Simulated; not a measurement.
# KF3V, r2SCAN +U: a self-consistent calculation at fixed positions

Program: an electronic-structure code (development build), plane waves with its own PAW datasets. The cell is a known structure type with other elements put in, at an estimated volume. It was generated, and needn't be a real material.

## Input

Lengths are in Å, energies in eV and positions fractional. Keys for the starting density, mixing and convergence are left out.

```yaml
crystal:
  lattice:
    - [4.035843, 0.0, 0.0]
    - [0.0, 4.035843, 0.0]
    - [0.0, 0.0, 4.035843]
  atoms:
    - { symbol: K, position: [0.0, 0.0, 0.0] }
    - { symbol: F, position: [0.5, 0.5, 0.0] }
    - { symbol: F, position: [0.0, 0.5, 0.5] }
    - { symbol: F, position: [0.5, 0.0, 0.5] }
    - { symbol: V, position: [0.5, 0.5, 0.5] }
kpoints:
  mp_grid: { grid: [5, 5, 5], shift: [0.0, 0.0, 0.0] }
magnetization:
  spin_polarized: false
scf:
  occupations: { method: fermi_dirac }
  lower_state_search: "off"
hamiltonian:
  pseudopotentials: { kind: paw }
  xc: r2scan
  hubbard:
    projectors: all-electron-ortho-atomic
    sites: [{ species: V, l: d, u_eff: 6.01 }]
basis:
  ecutwfc: 500
```

## Result

- Free energy: -6887.6446 eV per cell, -1377.5289 eV per atom (its zero depends on the PAW datasets)
- Energy extrapolated to zero smearing: -6887.5454 eV per cell
- Valence electrons: 43
- k-points at the start of the run: 10
- Spin: not polarised

Electrons near each atom are the smooth valence density's integral over a sphere (radii in Å: K 1.40, F 0.96, V 1.40). The spheres may overlap, only waves up to 11 Å⁻¹ are summed, and the values aren't ionic charges.

| Atom | Electrons |
|---|---|
| K 1 | 7.85 |
| F 2 | 6.79 |
| F 3 | 6.79 |
| F 4 | 6.79 |
| V 5 | 12.60 |

Eigenvalues of the Hubbard occupation matrices (for one spin):

- V 5 3d: 0.09 0.09 0.54 0.54 0.54

Long-wave Fourier components of the smooth valence density, as its integral over the cell times exp(-iG·r), in electrons:

| h k l | d, Å | Re | Im |
|---|---|---|---|
| 0 0 1 | 4.036 | -9.78 | 0.00 |
| 0 1 0 | 4.036 | -9.78 | 0.00 |
| 1 0 0 | 4.036 | -9.78 | 0.00 |
| 0 1 1 | 2.854 | 7.51 | 0.00 |
| 0 1 -1 | 2.854 | 7.51 | 0.00 |
| 1 0 1 | 2.854 | 7.51 | 0.00 |
| 1 0 -1 | 2.854 | 7.51 | 0.00 |
| 1 1 0 | 2.854 | 7.51 | 0.00 |
| 1 -1 0 | 2.854 | 7.51 | 0.00 |
| 1 1 1 | 2.330 | 10.9 | 0.00 |
| 1 1 -1 | 2.330 | 10.9 | 0.00 |
| 1 -1 1 | 2.330 | 10.9 | 0.00 |
| 1 -1 -1 | 2.330 | 10.9 | 0.00 |
| 0 0 2 | 2.018 | 21.0 | 0.00 |

A later search on this cell and these settings reached a state 420 meV per atom lower, so the state above isn't the ground state.
